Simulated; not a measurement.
# O4F4In4, PBE: a self-consistent calculation at fixed positions

Program: an electronic-structure code (development build), plane waves with its own PAW datasets. The cell matches entry 2107211 of the Crystallography Open Database, at 1.016 times its volume per atom.

## Input

Lengths are in Å, energies in eV and positions fractional. Keys for the starting density, mixing and convergence are left out.

```yaml
crystal:
  lattice:
    - [-4.200844, 0.0, 3.538744]
    - [4.200844, 0.0, 3.538744]
    - [0.0, 5.120847, 3.538744]
  atoms:
    - { symbol: O, position: [0.7382, 0.9882, 0.5236] }
    - { symbol: O, position: [0.0118, 0.2618, 0.9764] }
    - { symbol: O, position: [0.2618, 0.0118, 0.4764] }
    - { symbol: O, position: [0.9882, 0.7382, 0.0236] }
    - { symbol: F, position: [0.5, 0.5, 0.0] }
    - { symbol: F, position: [0.0, 0.5, 0.5] }
    - { symbol: F, position: [0.5, 0.5, 0.5] }
    - { symbol: F, position: [0.5, 0.0, 0.0] }
    - { symbol: In, position: [0.6742, 0.3258, 0.25] }
    - { symbol: In, position: [0.0758, 0.9242, 0.25] }
    - { symbol: In, position: [0.3258, 0.6742, 0.75] }
    - { symbol: In, position: [0.9242, 0.0758, 0.75] }
kpoints:
  mp_grid: { grid: [4, 4, 4], shift: [0.5, 0.5, 0.5] }
magnetization:
  spin_polarized: false
scf:
  occupations: { method: fermi_dirac }
  lower_state_search: "off"
hamiltonian:
  pseudopotentials: { kind: paw }
  xc: pbe
basis:
  ecutwfc: 420
```

## Result

- Free energy: -27897.2985 eV per cell, -2324.7749 eV per atom (its zero depends on the PAW datasets)
- Energy extrapolated to zero smearing: -27897.2985 eV per cell
- Valence electrons: 104
- k-points at the start of the run: 15
- Spin: not polarised

Electrons near each atom are the smooth valence density's integral over a sphere (radii in Å: O 0.95, F 0.96, In 1.40). The spheres may overlap, only waves up to 11 Å⁻¹ are summed, and the values aren't ionic charges.

| Atom | Electrons |
|---|---|
| O 1 | 5.70 |
| O 2 | 5.70 |
| O 3 | 5.70 |
| O 4 | 5.70 |
| F 5 | 6.73 |
| F 6 | 6.73 |
| F 7 | 6.73 |
| F 8 | 6.73 |
| In 9 | 11.57 |
| In 10 | 11.57 |
| In 11 | 11.57 |
| In 12 | 11.57 |

Long-wave Fourier components of the smooth valence density, as its integral over the cell times exp(-iG·r), in electrons:

| h k l | d, Å | Re | Im |
|---|---|---|---|
| 0 1 0 | 4.786 | 5.80 | 0.00 |
| 0 1 1 | 4.786 | -5.80 | 0.00 |
| 1 0 0 | 4.786 | 5.80 | 0.00 |
| 1 0 1 | 4.786 | 5.80 | 0.00 |
| 1 -1 1 | 3.248 | -28.7 | 0.00 |
| 1 -1 -1 | 3.248 | 28.7 | 0.00 |
| 1 1 0 | 2.911 | 26.7 | 0.00 |
| 1 1 2 | 2.911 | -26.7 | 0.00 |
| 0 1 2 | 2.888 | -6.42 | 0.00 |
| 0 1 -1 | 2.888 | 6.42 | 0.00 |
| 1 0 2 | 2.888 | -6.42 | 0.00 |
| 1 0 -1 | 2.888 | -6.42 | 0.00 |
| 0 2 1 | 2.706 | 5.42 | 0.00 |
| 2 0 1 | 2.706 | -5.42 | 0.00 |

This state isn't known to be the ground state.
